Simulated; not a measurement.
# W2Se4, a composed functional: a self-consistent calculation at fixed positions

Program: an electronic-structure code (development build), plane waves with its own PAW datasets. The cell is strained, with displaced atoms. It was generated, and needn't be a real material.

## Input

Lengths are in Å, energies in eV and positions fractional. Keys for the starting density, mixing and convergence are left out.

```yaml
crystal:
  lattice:
    - [1.545318, 2.810592, 0.005809]
    - [-1.640866, 2.865756, -0.017799]
    - [0.093071, -0.027289, 12.456396]
  atoms:
    - { symbol: W, position: [0.355194, 0.337622, 0.249553] }
    - { symbol: W, position: [0.678548, 0.651236, 0.749504] }
    - { symbol: Se, position: [0.336913, 0.342791, 0.619933] }
    - { symbol: Se, position: [0.684321, 0.665499, 0.120516] }
    - { symbol: Se, position: [0.326664, 0.337171, 0.878889] }
    - { symbol: Se, position: [0.679959, 0.67096, 0.377616] }
kpoints:
  mp_grid: { grid: [7, 6, 2], shift: [0.0, 0.5, 0.0] }
magnetization:
  spin_polarized: false
scf:
  occupations: { method: fermi_dirac }
  lower_state_search: "off"
hamiltonian:
  pseudopotentials: { kind: paw }
  xc: { exchange: { pbe: 0.7, rpw86: 0.3 }, correlation: vwn5 }
basis:
  ecutwfc: 420
```

## Result

- Free energy: -43058.9904 eV per cell, -7176.4984 eV per atom (its zero depends on the PAW datasets)
- Energy extrapolated to zero smearing: -43058.9902 eV per cell
- Valence electrons: 92
- k-points at the start of the run: 42
- Spin: not polarised

Electrons near each atom are the smooth valence density's integral over a sphere (radii in Å: W 1.40, Se 1.40). The spheres may overlap, only waves up to 11 Å⁻¹ are summed, and the values aren't ionic charges.

| Atom | Electrons |
|---|---|
| W 1 | 12.82 |
| W 2 | 12.81 |
| Se 3 | 15.43 |
| Se 4 | 15.43 |
| Se 5 | 15.43 |
| Se 6 | 15.45 |

Long-wave Fourier components of the smooth valence density, as its integral over the cell times exp(-iG·r), in electrons:

| h k l | d, Å | Re | Im |
|---|---|---|---|
| 0 0 1 | 12.455 | 0.04 | -0.13 |
| 0 0 2 | 6.228 | -20.7 | -0.11 |
| 0 0 3 | 4.152 | 0.13 | 0.30 |
| 0 0 4 | 3.114 | -29.1 | -0.67 |
| 1 1 0 | 2.837 | -28.2 | 1.95 |
| 0 1 0 | 2.818 | -29.2 | 0.29 |
| 1 1 -1 | 2.768 | 11.3 | -1.33 |
| 1 1 1 | 2.764 | -12.6 | 0.41 |
| 0 1 -1 | 2.758 | -13.3 | 0.79 |
| 0 1 1 | 2.740 | 13.3 | -1.15 |
| 1 0 0 | 2.737 | -25.6 | 1.56 |
| 1 0 1 | 2.680 | 14.6 | 0.05 |
| 1 0 -1 | 2.668 | -13.4 | -0.18 |
| 1 1 -2 | 2.586 | 3.57 | 0.81 |

This state isn't known to be the ground state.
